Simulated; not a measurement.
# V2O4, r2SCAN: a self-consistent calculation at fixed positions

Program: an electronic-structure code (development build), plane waves with its own PAW datasets. The cell is a known structure type with other elements put in, at an estimated volume. It was generated, and needn't be a real material.

## Input

Lengths are in Å, energies in eV and positions fractional. Keys for the starting density, mixing and convergence are left out.

```yaml
crystal:
  lattice:
    - [4.5342361, 0.0, 0.0]
    - [0.0, 4.5342361, 0.0]
    - [0.0, 0.0, 2.98058771]
  atoms:
    - { symbol: V, position: [0.0, 0.0, 0.0], spin: 1.0 }
    - { symbol: V, position: [0.5, 0.5, 0.5], spin: 1.0 }
    - { symbol: O, position: [0.304, 0.304, 0.0] }
    - { symbol: O, position: [0.696, 0.696, 0.0] }
    - { symbol: O, position: [0.804, 0.196, 0.5] }
    - { symbol: O, position: [0.196, 0.804, 0.5] }
kpoints:
  mp_grid: { grid: [4, 4, 6], shift: [0.5, 0.5, 0.0] }
magnetization:
  spin_polarized: true
scf:
  occupations: { method: gaussian, width: 0.0205 }
hamiltonian:
  pseudopotentials: { kind: paw }
  xc: r2scan
basis:
  ecutwfc: 500
```

## Result

- Free energy: -8113.5821 eV per cell, -1352.2637 eV per atom (its zero depends on the PAW datasets)
- Energy extrapolated to zero smearing: -8113.5819 eV per cell
- Valence electrons: 50
- k-points at the start of the run: 12
- Spin: collinear
- Total spin moment of the cell: about 2.0 μB

Electrons near each atom are the smooth valence density's integral over a sphere (radii in Å: V 1.40, O 0.95). The spheres may overlap, only waves up to 11 Å⁻¹ are summed, and the values aren't ionic charges. The spin moments are the program's own, from other spheres that don't overlap.

| Atom | Electrons | Spin moment, μB |
|---|---|---|
| V 1 | 13.08 | 0.93 |
| V 2 | 13.08 | 0.93 |
| O 3 | 5.75 | -0.09 |
| O 4 | 5.75 | -0.09 |
| O 5 | 5.75 | -0.09 |
| O 6 | 5.75 | -0.09 |

Long-wave Fourier components of the smooth valence density, as its integral over the cell times exp(-iG·r), in electrons:

| h k l | d, Å | Re | Im |
|---|---|---|---|
| 1 1 0 | 3.206 | 19.0 | 0.00 |
| 1 -1 0 | 3.206 | 19.0 | 0.00 |
| 0 1 1 | 2.491 | 8.89 | 0.00 |
| 0 1 -1 | 2.491 | 8.89 | 0.00 |
| 1 0 1 | 2.491 | 8.89 | 0.00 |
| 1 0 -1 | 2.491 | 8.89 | 0.00 |
| 0 2 0 | 2.267 | 1.97 | 0.00 |
| 2 0 0 | 2.267 | 1.97 | 0.00 |
| 1 1 1 | 2.183 | -12.1 | 0.00 |
| 1 1 -1 | 2.183 | -12.1 | 0.00 |
| 1 -1 1 | 2.183 | 12.1 | 0.00 |
| 1 -1 -1 | 2.183 | 12.1 | 0.00 |
| 1 2 0 | 2.028 | 7.27 | 0.00 |
| 1 -2 0 | 2.028 | -7.27 | 0.00 |

This state isn't known to be the ground state.
